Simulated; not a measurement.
# Pd4Sb4, PBE: a self-consistent calculation at fixed positions

Program: an electronic-structure code (development build), plane waves with its own PAW datasets. The cell is a known structure type with other elements put in, at an estimated volume. It was generated, and needn't be a real material.

## Input

Lengths are in Å, energies in eV and positions fractional. Keys for the starting density, mixing and convergence are left out.

```yaml
crystal:
  lattice:
    - [2.046123, 3.543989, 0.0]
    - [-2.046123, 3.543989, 0.0]
    - [0.0, 0.0, 10.872324]
  atoms:
    - { symbol: Pd, position: [0.0, 0.0, 0.0] }
    - { symbol: Pd, position: [0.0, 0.0, 0.5] }
    - { symbol: Pd, position: [0.0, 0.0, 0.25] }
    - { symbol: Pd, position: [0.0, 0.0, 0.75] }
    - { symbol: Sb, position: [0.3333, 0.3334, 0.125] }
    - { symbol: Sb, position: [0.3333, 0.3334, 0.625] }
    - { symbol: Sb, position: [0.6666, 0.6667, 0.375] }
    - { symbol: Sb, position: [0.6666, 0.6667, 0.875] }
kpoints:
  mp_grid: { grid: [5, 5, 2], shift: [0.0, 0.0, 0.5] }
magnetization:
  spin_polarized: true
  magnetic_field: -13.01
scf:
  occupations: { method: fermi_dirac }
hamiltonian:
  pseudopotentials: { kind: paw }
  xc: pbe
basis:
  ecutwfc: 420
```

## Result

- Free energy: -53832.4886 eV per cell, -6729.0611 eV per atom (its zero depends on the PAW datasets)
- Energy extrapolated to zero smearing: -53832.4263 eV per cell
- Valence electrons: 132
- k-points at the start of the run: 9
- Spin: collinear, with every site's spin moment under 0.01 μB

Electrons near each atom are the smooth valence density's integral over a sphere (radii in Å: Pd 1.40, Sb 1.40). The spheres may overlap, only waves up to 11 Å⁻¹ are summed, and the values aren't ionic charges.

| Atom | Electrons |
|---|---|
| Pd 1 | 17.53 |
| Pd 2 | 17.53 |
| Pd 3 | 17.53 |
| Pd 4 | 17.53 |
| Sb 5 | 13.16 |
| Sb 6 | 13.16 |
| Sb 7 | 13.16 |
| Sb 8 | 13.16 |

Long-wave Fourier components of the smooth valence density, as its integral over the cell times exp(-iG·r), in electrons:

| h k l | d, Å | Re | Im |
|---|---|---|---|
| 1 1 0 | 3.544 | 32.3 | 0.00 |
| 1 0 0 | 3.544 | 32.3 | -0.01 |
| 0 1 0 | 3.544 | 32.3 | 0.01 |
| 1 1 2 | 2.969 | 30.3 | 0.00 |
| 1 1 -2 | 2.969 | -30.3 | 0.00 |
| 0 1 2 | 2.969 | -30.3 | 0.01 |
| 0 1 -2 | 2.969 | 30.3 | -0.01 |
| 1 0 2 | 2.969 | -30.3 | -0.01 |
| 1 0 -2 | 2.969 | 30.3 | 0.01 |
| 0 0 4 | 2.718 | 10.4 | 0.00 |
| 1 1 4 | 2.157 | 45.7 | 0.00 |
| 1 1 -4 | 2.157 | 45.7 | 0.00 |
| 0 1 4 | 2.157 | 45.7 | 0.00 |
| 0 1 -4 | 2.157 | 45.7 | 0.00 |

This state isn't known to be the ground state.
